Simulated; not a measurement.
# AlPd, r2SCAN: a self-consistent calculation at fixed positions

Program: an electronic-structure code (development build), plane waves with its own PAW datasets. The system is an isolated atom, molecule or cluster in a periodic box.

## Input

Lengths are in Å, energies in eV and positions fractional. Keys for the starting density, mixing and convergence are left out.

```yaml
crystal:
  lattice:
    - [11.997213, 0.0, 0.0]
    - [0.0, 11.369299, 0.0]
    - [0.0, 0.0, 10.248327]
  atoms:
    - { symbol: Al, position: [0.208385, 0.818308, 0.980585] }
    - { symbol: Pd, position: [0.277224, 0.959949, 0.126965] }
kpoints:
  mp_grid: { grid: [1, 1, 1], shift: [0.0, 0.0, 0.0] }
magnetization:
  spin_polarized: false
scf:
  occupations: { method: fermi_dirac }
  lower_state_search: "off"
hamiltonian:
  pseudopotentials: { kind: paw }
  xc: r2scan
basis:
  ecutwfc: 500
```

## Result

- Free energy: -7521.4672 eV per cell, -3760.7336 eV per atom (its zero depends on the PAW datasets)
- Energy extrapolated to zero smearing: -7521.3979 eV per cell
- Valence electrons: 21
- k-points at the start of the run: 1
- Spin: not polarised

Electrons near each atom are the smooth valence density's integral over a sphere (radii in Å: Al 1.40, Pd 1.40). The spheres may overlap, only waves up to 11 Å⁻¹ are summed, and the values aren't ionic charges.

| Atom | Electrons |
|---|---|
| Al 1 | 1.74 |
| Pd 2 | 17.13 |

Long-wave Fourier components of the smooth valence density, as its integral over the cell times exp(-iG·r), in electrons:

| h k l | d, Å | Re | Im |
|---|---|---|---|
| 1 0 0 | 11.997 | -2.29 | -19.8 |
| 0 1 0 | 11.369 | 18.0 | 6.73 |
| 0 0 1 | 10.248 | 14.6 | -12.1 |
| 1 1 0 | 8.252 | 3.68 | -17.3 |
| 1 -1 0 | 8.252 | -8.77 | -16.9 |
| 1 0 1 | 7.792 | -13.0 | -11.7 |
| 1 0 -1 | 7.792 | 10.2 | -15.9 |
| 0 1 1 | 7.612 | 15.1 | -6.63 |
| 0 1 -1 | 7.612 | 9.53 | 16.4 |
| 1 1 1 | 6.428 | -8.80 | -12.6 |
| 1 1 -1 | 6.428 | 14.5 | -10.9 |
| 1 -1 1 | 6.428 | -16.7 | -7.08 |
| 1 -1 -1 | 6.428 | 4.24 | -16.3 |
| 2 0 0 | 5.999 | -16.8 | 4.38 |

This state isn't known to be the ground state.
